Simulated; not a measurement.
# I4F5O7, PBE: a self-consistent calculation at fixed positions

Program: an electronic-structure code (development build), plane waves with its own PAW datasets. The cell is a crystal's, with a point defect. It was generated, and needn't be a real material.

## Input

Lengths are in Å, energies in eV and positions fractional. Keys for the starting density, mixing and convergence are left out.

```yaml
crystal:
  lattice:
    - [5.388678, 0.040064, 0.001937]
    - [0.04172, 5.775315, 0.006315]
    - [0.002737, 0.00857, 7.637238]
  atoms:
    - { symbol: I, position: [0.207116, 0.578016, 0.163141] }
    - { symbol: I, position: [0.309062, 0.405142, 0.654998] }
    - { symbol: I, position: [0.699009, 0.911002, 0.831622] }
    - { symbol: I, position: [0.790734, 0.092579, 0.337068] }
    - { symbol: F, position: [0.367926, 0.317328, 0.089942] }
    - { symbol: F, position: [0.147559, 0.682611, 0.593089] }
    - { symbol: F, position: [0.868655, 0.185704, 0.90908] }
    - { symbol: F, position: [0.614798, 0.8187, 0.408671] }
    - { symbol: O, position: [0.929303, 0.450675, 0.235241] }
    - { symbol: O, position: [0.566703, 0.55599, 0.753776] }
    - { symbol: O, position: [0.433014, 0.064892, 0.754593] }
    - { symbol: O, position: [0.047621, 0.950381, 0.259728] }
    - { symbol: O, position: [0.096187, 0.671978, 0.960165] }
    - { symbol: O, position: [0.378005, 0.331231, 0.454168] }
    - { symbol: O, position: [0.598733, 0.833461, 0.048308] }
    - { symbol: F, position: [0.892941, 0.176693, 0.548055] }
kpoints:
  mp_grid: { grid: [4, 3, 3], shift: [0.0, 0.0, 0.0] }
magnetization:
  spin_polarized: false
scf:
  occupations: { method: fermi_dirac }
  lower_state_search: "off"
hamiltonian:
  pseudopotentials: { kind: paw }
  xc: pbe
basis:
  ecutwfc: 420
```

## Result

- Free energy: -38041.5526 eV per cell, -2377.5970 eV per atom (its zero depends on the PAW datasets)
- Energy extrapolated to zero smearing: -38041.4827 eV per cell
- Valence electrons: 145
- k-points at the start of the run: 19
- Spin: not polarised

Electrons near each atom are the smooth valence density's integral over a sphere (radii in Å: I 1.40, F 0.96, O 0.95). The spheres may overlap, only waves up to 11 Å⁻¹ are summed, and the values aren't ionic charges.

| Atom | Electrons |
|---|---|
| I 1 | 16.29 |
| I 2 | 16.51 |
| I 3 | 15.92 |
| I 4 | 16.16 |
| F 5 | 6.78 |
| F 6 | 6.76 |
| F 7 | 6.71 |
| F 8 | 6.71 |
| O 9 | 5.78 |
| O 10 | 5.75 |
| O 11 | 5.80 |
| O 12 | 5.82 |
| O 13 | 5.77 |
| O 14 | 5.94 |
| O 15 | 5.71 |
| F 16 | 6.83 |

Long-wave Fourier components of the smooth valence density, as its integral over the cell times exp(-iG·r), in electrons:

| h k l | d, Å | Re | Im |
|---|---|---|---|
| 0 0 1 | 7.637 | -1.26 | 0.06 |
| 0 1 0 | 5.775 | -0.27 | -2.74 |
| 1 0 0 | 5.388 | -1.83 | 0.36 |
| 0 1 1 | 4.611 | -1.05 | 14.5 |
| 0 1 -1 | 4.601 | -1.10 | 12.3 |
| 1 0 1 | 4.404 | 0.23 | -17.4 |
| 1 0 -1 | 4.401 | 0.98 | 18.8 |
| 1 1 0 | 3.969 | 0.31 | 43.2 |
| 1 -1 0 | 3.911 | -0.05 | 45.3 |
| 0 0 2 | 3.819 | -13.5 | -1.66 |
| 1 1 1 | 3.525 | -8.29 | -9.34 |
| 1 1 -1 | 3.519 | -9.83 | 9.09 |
| 1 -1 -1 | 3.483 | -9.07 | -12.3 |
| 1 -1 1 | 3.480 | -6.06 | 8.65 |

This state isn't known to be the ground state.
